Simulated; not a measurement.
# RbISe4, r2SCAN: a self-consistent calculation at fixed positions

Program: an electronic-structure code (development build), plane waves with its own PAW datasets. The cell is a known structure type with other elements put in, at an estimated volume. It was generated, and needn't be a real material.

## Input

Lengths are in Å, energies in eV and positions fractional. Keys for the starting density, mixing and convergence are left out.

```yaml
crystal:
  lattice:
    - [0.0, 4.762044, 4.762044]
    - [4.762044, 0.0, 4.762044]
    - [4.762044, 4.762044, 0.0]
  atoms:
    - { symbol: Rb, position: [0.5, 0.5, 0.5] }
    - { symbol: I, position: [0.0, 0.0, 0.0] }
    - { symbol: Se, position: [0.127, 0.127, 0.127] }
    - { symbol: Se, position: [0.619, 0.127, 0.127] }
    - { symbol: Se, position: [0.127, 0.127, 0.619] }
    - { symbol: Se, position: [0.127, 0.619, 0.127] }
kpoints:
  mp_grid: { grid: [4, 4, 4], shift: [0.0, 0.0, 0.0] }
magnetization:
  spin_polarized: false
scf:
  occupations: { method: gaussian, width: 0.2664 }
  lower_state_search: "off"
hamiltonian:
  pseudopotentials: { kind: paw }
  xc: r2scan
basis:
  ecutwfc: 500
```

## Result

- Free energy: -32710.5793 eV per cell, -5451.7632 eV per atom (its zero depends on the PAW datasets)
- Energy extrapolated to zero smearing: -32710.5790 eV per cell
- Valence electrons: 90
- k-points at the start of the run: 8
- Spin: not polarised

Electrons near each atom are the smooth valence density's integral over a sphere (radii in Å: Rb 1.40, I 1.40, Se 1.40). The spheres may overlap, only waves up to 11 Å⁻¹ are summed, and the values aren't ionic charges.

| Atom | Electrons |
|---|---|
| Rb 1 | 7.36 |
| I 2 | 16.52 |
| Se 3 | 15.52 |
| Se 4 | 15.52 |
| Se 5 | 15.52 |
| Se 6 | 15.52 |

Long-wave Fourier components of the smooth valence density, as its integral over the cell times exp(-iG·r), in electrons:

| h k l | d, Å | Re | Im |
|---|---|---|---|
| 0 0 1 | 5.499 | 26.4 | -20.6 |
| 0 1 0 | 5.499 | 26.4 | -20.6 |
| 1 0 0 | 5.499 | 26.4 | -20.6 |
| 1 1 1 | 5.499 | 26.4 | 20.6 |
| 0 1 1 | 4.762 | 18.2 | 0.00 |
| 1 0 1 | 4.762 | 18.2 | 0.00 |
| 1 1 0 | 4.762 | 18.2 | 0.00 |
| 0 1 -1 | 3.367 | 15.3 | 0.00 |
| 1 0 -1 | 3.367 | 15.3 | 0.00 |
| 1 1 2 | 3.367 | 15.3 | 0.00 |
| 1 2 1 | 3.367 | 15.3 | 0.00 |
| 1 -1 0 | 3.367 | 15.3 | 0.00 |
| 2 1 1 | 3.367 | 15.3 | 0.00 |
| 1 2 2 | 2.872 | -9.60 | 15.0 |

This state isn't known to be the ground state.
